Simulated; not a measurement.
# ReO6CSr2, PBE: a self-consistent calculation at fixed positions

Program: an electronic-structure code (development build), plane waves with its own PAW datasets. The cell is a known structure type with other elements put in, then strained and with its atoms displaced. It was generated, and needn't be a real material.

## Input

Lengths are in Å, energies in eV and positions fractional. Keys for the starting density, mixing and convergence are left out.

```yaml
crystal:
  lattice:
    - [-0.004142, 3.877173, 4.015798]
    - [3.972036, -0.006009, 4.017665]
    - [3.994411, 3.901415, -0.028384]
  atoms:
    - { symbol: Re, position: [0.987723, 0.019993, 0.002564] }
    - { symbol: O, position: [0.742598, 0.256204, 0.245295] }
    - { symbol: O, position: [0.250038, 0.736396, 0.249716] }
    - { symbol: O, position: [0.269986, 0.74254, 0.746302] }
    - { symbol: O, position: [0.775427, 0.249163, 0.741178] }
    - { symbol: O, position: [0.237523, 0.235375, 0.782022] }
    - { symbol: O, position: [0.737132, 0.745553, 0.268099] }
    - { symbol: C, position: [0.497661, 0.506178, 0.505392] }
    - { symbol: Sr, position: [0.231239, 0.272343, 0.249173] }
    - { symbol: Sr, position: [0.730543, 0.76046, 0.763536] }
kpoints:
  mp_grid: { grid: [4, 4, 4], shift: [0.5, 0.5, 0.5] }
magnetization:
  spin_polarized: false
scf:
  occupations: { method: fermi_dirac }
  lower_state_search: "off"
hamiltonian:
  pseudopotentials: { kind: paw }
  xc: pbe
basis:
  ecutwfc: 420
```

## Result

- Free energy: -21610.3332 eV per cell, -2161.0333 eV per atom (its zero depends on the PAW datasets)
- Energy extrapolated to zero smearing: -21610.2518 eV per cell
- Valence electrons: 75
- k-points at the start of the run: 32
- Spin: not polarised

Electrons near each atom are the smooth valence density's integral over a sphere (radii in Å: Re 1.40, O 0.95, C 1.06, Sr 1.40). The spheres may overlap, only waves up to 11 Å⁻¹ are summed, and the values aren't ionic charges.

| Atom | Electrons |
|---|---|
| Re 1 | 14.43 |
| O 2 | 5.67 |
| O 3 | 5.63 |
| O 4 | 5.60 |
| O 5 | 5.71 |
| O 6 | 5.69 |
| O 7 | 5.59 |
| C 8 | 3.02 |
| Sr 9 | 8.02 |
| Sr 10 | 8.01 |

Long-wave Fourier components of the smooth valence density, as its integral over the cell times exp(-iG·r), in electrons:

| h k l | d, Å | Re | Im |
|---|---|---|---|
| 0 0 1 | 4.611 | 8.97 | -0.20 |
| 0 1 0 | 4.577 | 6.96 | -1.15 |
| 1 0 0 | 4.573 | 7.95 | 0.71 |
| 1 1 1 | 4.568 | 9.37 | -0.55 |
| 1 1 0 | 4.031 | 10.8 | -2.90 |
| 0 1 1 | 3.985 | 10.7 | -0.40 |
| 1 0 1 | 3.892 | 10.8 | -0.83 |
| 1 0 -1 | 2.843 | 9.48 | -0.20 |
| 1 2 1 | 2.825 | 9.02 | -2.61 |
| 0 1 -1 | 2.811 | 9.42 | -3.51 |
| 1 1 2 | 2.791 | 9.02 | -3.13 |
| 2 1 1 | 2.789 | 9.20 | 0.66 |
| 1 -1 0 | 2.778 | 8.88 | 5.04 |
| 1 1 -1 | 2.431 | 2.20 | -0.43 |

This state isn't known to be the ground state.
